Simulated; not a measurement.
# Sb3CuHf2As, a composed functional: a self-consistent calculation at fixed positions

Program: an electronic-structure code (development build), plane waves with its own PAW datasets. The cell is a crystal's, with a point defect. It was generated, and needn't be a real material.

## Input

Lengths are in Å, energies in eV and positions fractional. Keys for the starting density, mixing and convergence are left out.

```yaml
crystal:
  lattice:
    - [4.114809, 0.025629, 0.012358]
    - [0.025629, 3.998313, -0.031214]
    - [0.027085, -0.068411, 8.835269]
  atoms:
    - { symbol: Sb, position: [0.505291, 0.484895, 0.984687] }
    - { symbol: Cu, position: [0.953846, 0.003203, 0.984759] }
    - { symbol: Hf, position: [0.024169, 0.565465, 0.757719] }
    - { symbol: Hf, position: [0.487408, 0.972579, 0.246317] }
    - { symbol: Sb, position: [0.984042, 0.490215, 0.392325] }
    - { symbol: Sb, position: [0.429306, 0.905968, 0.584104] }
    - { symbol: As, position: [0.034464, 0.532697, 0.117783] }
kpoints:
  mp_grid: { grid: [5, 5, 2], shift: [0.0, 0.0, 0.0] }
magnetization:
  spin_polarized: false
scf:
  occupations: { method: fermi_dirac }
  lower_state_search: "off"
hamiltonian:
  pseudopotentials: { kind: paw }
  xc: { exchange: { b88: 0.63, pbe: 0.37 }, correlation: pbe }
basis:
  ecutwfc: 420
```

## Result

- Free energy: -62469.9990 eV per cell, -8924.2856 eV per atom (its zero depends on the PAW datasets)
- Energy extrapolated to zero smearing: -62469.9522 eV per cell
- Valence electrons: 131
- k-points at the start of the run: 26
- Spin: not polarised

Electrons near each atom are the smooth valence density's integral over a sphere (radii in Å: Sb 1.40, Cu 1.40, Hf 1.40, As 1.40). The spheres may overlap, only waves up to 11 Å⁻¹ are summed, and the values aren't ionic charges.

| Atom | Electrons |
|---|---|
| Sb 1 | 13.62 |
| Cu 2 | 18.95 |
| Hf 3 | 23.97 |
| Hf 4 | 23.93 |
| Sb 5 | 13.26 |
| Sb 6 | 13.21 |
| As 7 | 14.91 |

Long-wave Fourier components of the smooth valence density, as its integral over the cell times exp(-iG·r), in electrons:

| h k l | d, Å | Re | Im |
|---|---|---|---|
| 0 0 1 | 8.834 | 21.4 | -8.13 |
| 0 0 2 | 4.417 | -5.35 | -4.49 |
| 1 0 0 | 4.114 | 17.0 | -5.93 |
| 0 1 0 | 3.998 | -6.36 | 18.1 |
| 1 0 1 | 3.739 | 15.8 | 26.7 |
| 1 0 -1 | 3.721 | 11.3 | -14.8 |
| 0 1 -1 | 3.664 | 3.59 | 14.6 |
| 0 1 1 | 3.621 | -8.42 | -21.6 |
| 1 0 2 | 3.020 | -3.04 | 15.9 |
| 1 0 -2 | 3.001 | 11.1 | -2.77 |
| 0 1 -2 | 2.987 | -1.42 | -2.09 |
| 0 0 3 | 2.945 | 16.5 | -0.30 |
| 0 1 2 | 2.941 | 11.7 | -14.8 |
| 1 1 0 | 2.886 | -30.0 | 4.47 |

This state isn't known to be the ground state.
